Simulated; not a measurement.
# Pt12Eu4P4, PBE: a self-consistent calculation at fixed positions

Program: an electronic-structure code (development build), plane waves with its own PAW datasets. The cell is a slab in vacuum. It was generated, and needn't be a real material.

## Input

Lengths are in Å, energies in eV and positions fractional. Keys for the starting density, mixing and convergence are left out.

```yaml
crystal:
  lattice:
    - [7.878941, 0.0, 0.0]
    - [-0.107774, 5.848582, 0.0]
    - [0.0, 0.0, 16.648399]
  atoms:
    - { symbol: Pt, position: [0.888606, 0.49427, 0.065535] }
    - { symbol: Pt, position: [0.444917, 0.539454, 0.297077] }
    - { symbol: Pt, position: [0.314368, 0.023362, 0.112762] }
    - { symbol: Pt, position: [0.859049, 0.035418, 0.338207] }
    - { symbol: Pt, position: [0.876708, 0.26515, 0.204405] }
    - { symbol: Pt, position: [0.40781, 0.30431, 0.441662] }
    - { symbol: Pt, position: [0.859468, 0.775792, 0.199518] }
    - { symbol: Pt, position: [0.386811, 0.781826, 0.447182] }
    - { symbol: Pt, position: [0.580492, 0.751918, 0.082517] }
    - { symbol: Pt, position: [0.139294, 0.765265, 0.319953] }
    - { symbol: Pt, position: [0.587901, 0.243153, 0.097357] }
    - { symbol: Pt, position: [0.136152, 0.311865, 0.331501] }
    - { symbol: Eu, position: [0.961655, 0.016037, 0.018817] }
    - { symbol: Eu, position: [0.488409, 0.041184, 0.268407] }
    - { symbol: Eu, position: [0.232285, 0.497024, 0.129228] }
    - { symbol: Eu, position: [0.778097, 0.551709, 0.380583] }
    - { symbol: P, position: [0.611382, 0.482821, 0.199038] }
    - { symbol: P, position: [0.160744, 0.507424, 0.437148] }
    - { symbol: P, position: [0.098712, 0.994271, 0.219188] }
    - { symbol: P, position: [0.648754, 0.008841, 0.446774] }
kpoints:
  mp_grid: { grid: [3, 3, 1], shift: [0.0, 0.5, 0.0] }
magnetization:
  spin_polarized: false
scf:
  occupations: { method: fermi_dirac }
  lower_state_search: "off"
hamiltonian:
  pseudopotentials: { kind: paw }
  xc: pbe
basis:
  ecutwfc: 420
```

## Result

- Free energy: -188347.5548 eV per cell, -9417.3777 eV per atom (its zero depends on the PAW datasets)
- Energy extrapolated to zero smearing: -188345.6954 eV per cell
- Valence electrons: 304
- k-points at the start of the run: 5
- Spin: not polarised

Electrons near each atom are the smooth valence density's integral over a sphere (radii in Å: Pt 1.40, Eu 1.40, P 1.39). The spheres may overlap, only waves up to 11 Å⁻¹ are summed, and the values aren't ionic charges.

| Atom | Electrons |
|---|---|
| Pt 1 | 16.95 |
| Pt 2 | 17.26 |
| Pt 3 | 17.10 |
| Pt 4 | 17.09 |
| Pt 5 | 17.10 |
| Pt 6 | 16.95 |
| Pt 7 | 17.05 |
| Pt 8 | 16.91 |
| Pt 9 | 16.84 |
| Pt 10 | 17.22 |
| Pt 11 | 17.12 |
| Pt 12 | 17.25 |
| Eu 13 | 14.66 |
| Eu 14 | 14.74 |
| Eu 15 | 14.71 |
| Eu 16 | 14.69 |
| P 17 | 5.50 |
| P 18 | 5.32 |
| P 19 | 5.36 |
| P 20 | 4.46 |

Long-wave Fourier components of the smooth valence density, as its integral over the cell times exp(-iG·r), in electrons:

| h k l | d, Å | Re | Im |
|---|---|---|---|
| 0 0 1 | 16.648 | 13.3 | -201 |
| 0 0 2 | 8.324 | -15.2 | -3.82 |
| 1 0 0 | 7.878 | -6.52 | 1.10 |
| 1 0 1 | 7.121 | 19.7 | 26.2 |
| 1 0 -1 | 7.121 | 16.8 | 28.4 |
| 0 1 0 | 5.849 | -4.62 | -2.00 |
| 1 0 2 | 5.722 | -0.41 | 2.47 |
| 1 0 -2 | 5.722 | -36.1 | -8.54 |
| 0 0 3 | 5.550 | 18.8 | -65.9 |
| 0 1 1 | 5.518 | 8.08 | -0.11 |
| 0 1 -1 | 5.518 | 12.8 | -9.88 |
| 0 1 2 | 4.785 | -7.61 | -2.42 |
| 0 1 -2 | 4.785 | 3.33 | 6.45 |
| 1 -1 0 | 4.738 | 1.34 | 4.79 |

This state isn't known to be the ground state.
